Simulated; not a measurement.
# Ce2VN3, PBE +U: a self-consistent calculation at fixed positions

Program: an electronic-structure code (development build), plane waves with its own PAW datasets. The cell is a known structure type with other elements put in, at an estimated volume. It was generated, and needn't be a real material.

## Input

Lengths are in Å, energies in eV and positions fractional. Keys for the starting density, mixing and convergence are left out.

```yaml
crystal:
  lattice:
    - [0.0, 3.44546515, 0.0]
    - [3.75099059, 0.0, 0.0]
    - [1.87549529, 1.72273257, -6.23179448]
  atoms:
    - { symbol: Ce, position: [0.35332, 0.35332, 0.29336], spin: 1.0 }
    - { symbol: Ce, position: [0.64668, 0.64668, 0.70664], spin: -1.0 }
    - { symbol: V, position: [0.0, 0.0, 0.0], spin: 2.0 }
    - { symbol: "N", position: [0.0, 0.5, 0.0], spin: 0.0 }
    - { symbol: "N", position: [0.1638, 0.1638, 0.6724], spin: 0.0 }
    - { symbol: "N", position: [0.8362, 0.8362, 0.3276], spin: 0.0 }
kpoints:
  mp_grid: { grid: [5, 5, 3], shift: [0.0, 0.5, 0.0] }
magnetization:
  spin_polarized: true
scf:
  occupations: { method: cold, width: 0.2436 }
hamiltonian:
  pseudopotentials: { kind: paw }
  xc: pbe
  hubbard:
    projectors: all-electron-ortho-atomic
    sites:
      - { species: Ce, l: f, u_eff: 6.03 }
      - { species: "N", l: p, u_eff: 0.0 }
    v: [{ species: [Ce, "N"], l: [f, p], v: 0.71, r_cut: 2.835 }]
total_charge: -1
basis:
  ecutwfc: 420
```

## Result

- Free energy: -17204.4916 eV per cell, -2867.4153 eV per atom (its zero depends on the PAW datasets)
- Energy extrapolated to zero smearing: -17204.4906 eV per cell
- Valence electrons: 53
- k-points at the start of the run: 38
- Spin: collinear
- Total spin moment of the cell: about 0.3 μB

Electrons near each atom are the smooth valence density's integral over a sphere (radii in Å: Ce 1.40, V 1.40, N 1.02). The spheres may overlap, only waves up to 11 Å⁻¹ are summed, and the values aren't ionic charges. The spin moments are the program's own, from other spheres that don't overlap.

| Atom | Electrons | Spin moment, μB |
|---|---|---|
| Ce 1 | 9.69 | 0.91 |
| Ce 2 | 9.69 | -0.90 |
| V 3 | 13.33 | 0.21 |
| N 4 | 5.14 | -0.01 |
| N 5 | 4.96 | 0.01 |
| N 6 | 4.96 | -0.01 |

Long-wave Fourier components of the smooth valence density, as its integral over the cell times exp(-iG·r), in electrons:

| h k l | d, Å | Re | Im |
|---|---|---|---|
| 0 0 1 | 6.232 | 6.76 | 0.00 |
| 0 1 1 | 3.592 | 2.25 | 0.00 |
| 0 1 0 | 3.592 | 2.25 | 0.00 |
| 1 0 0 | 3.321 | 9.83 | 0.00 |
| 1 0 1 | 3.321 | 9.83 | 0.00 |
| 0 0 2 | 3.116 | -0.27 | 0.00 |
| 0 1 2 | 2.784 | 5.65 | 0.00 |
| 0 1 -1 | 2.784 | 5.65 | 0.00 |
| 1 0 2 | 2.652 | 11.2 | 0.00 |
| 1 0 -1 | 2.652 | 11.2 | 0.00 |
| 1 1 1 | 2.538 | 16.9 | 0.00 |
| 1 -1 0 | 2.538 | 16.9 | 0.00 |
| 1 1 0 | 2.350 | -0.04 | 0.00 |
| 1 1 2 | 2.350 | -0.04 | 0.00 |

This state isn't known to be the ground state. An open f shell has many self-consistent states, and a run often ends in a higher one.
